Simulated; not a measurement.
# Tb2Si4, r2SCAN: a self-consistent calculation at fixed positions

Program: an electronic-structure code (development build), plane waves with its own PAW datasets. The cell is a known structure type with other elements put in, at an estimated volume. It was generated, and needn't be a real material.

## Input

Lengths are in Å, energies in eV and positions fractional. Keys for the starting density, mixing and convergence are left out.

```yaml
crystal:
  lattice:
    - [3.82880957, 6.63169056, 0.0]
    - [-1.91440479, 3.31584528, 0.0]
    - [0.0, 0.0, 4.16082274]
  atoms:
    - { symbol: Tb, position: [0.0, 0.0, 0.0], spin: 6.0 }
    - { symbol: Tb, position: [0.5, 0.0, 0.0], spin: -6.0 }
    - { symbol: Si, position: [0.16665, 0.3334, 0.5] }
    - { symbol: Si, position: [0.66665, 0.3334, 0.5] }
    - { symbol: Si, position: [0.3333, 0.6667, 0.5] }
    - { symbol: Si, position: [0.8333, 0.6667, 0.5] }
kpoints:
  mp_grid: { grid: [3, 5, 4], shift: [0.5, 0.0, 0.5] }
magnetization:
  spin_polarized: true
scf:
  occupations: { method: fermi_dirac }
hamiltonian:
  pseudopotentials: { kind: paw }
  xc: r2scan
basis:
  ecutwfc: 500
```

## Result

- Free energy: -22473.1091 eV per cell, -3745.5182 eV per atom (its zero depends on the PAW datasets)
- Energy extrapolated to zero smearing: -22473.0512 eV per cell
- Valence electrons: 54
- k-points at the start of the run: 16
- Spin: collinear
- Total spin moment of the cell: about 0.0 μB

Electrons near each atom are the smooth valence density's integral over a sphere (radii in Å: Tb 1.40, Si 1.40). The spheres may overlap, only waves up to 11 Å⁻¹ are summed, and the values aren't ionic charges. The spin moments are the program's own, from other spheres that don't overlap.

| Atom | Electrons | Spin moment, μB |
|---|---|---|
| Tb 1 | 16.85 | 5.98 |
| Tb 2 | 16.85 | -5.98 |
| Si 3 | 3.98 | -0.01 |
| Si 4 | 3.98 | 0.01 |
| Si 5 | 3.98 | 0.01 |
| Si 6 | 3.98 | -0.01 |

Long-wave Fourier components of the smooth valence density, as its integral over the cell times exp(-iG·r), in electrons:

| h k l | d, Å | Re | Im |
|---|---|---|---|
| 0 0 1 | 4.161 | 20.0 | 0.00 |
| 0 1 0 | 3.316 | 21.9 | 0.00 |
| 2 0 0 | 3.316 | 21.9 | 0.00 |
| 2 1 0 | 3.316 | 21.9 | 0.00 |
| 0 1 1 | 2.593 | 21.6 | 0.00 |
| 0 1 -1 | 2.593 | 21.6 | 0.00 |
| 2 0 1 | 2.593 | 21.6 | 0.00 |
| 2 0 -1 | 2.593 | 21.6 | 0.00 |
| 2 1 1 | 2.593 | 21.6 | 0.00 |
| 2 1 -1 | 2.593 | 21.6 | 0.00 |
| 0 0 2 | 2.080 | 16.3 | 0.00 |
| 2 -1 0 | 1.914 | 14.0 | 0.00 |
| 2 2 0 | 1.914 | 14.0 | 0.00 |
| 4 1 0 | 1.914 | 14.0 | 0.00 |

This state isn't known to be the ground state. An open f shell has many self-consistent states, and a run often ends in a higher one.
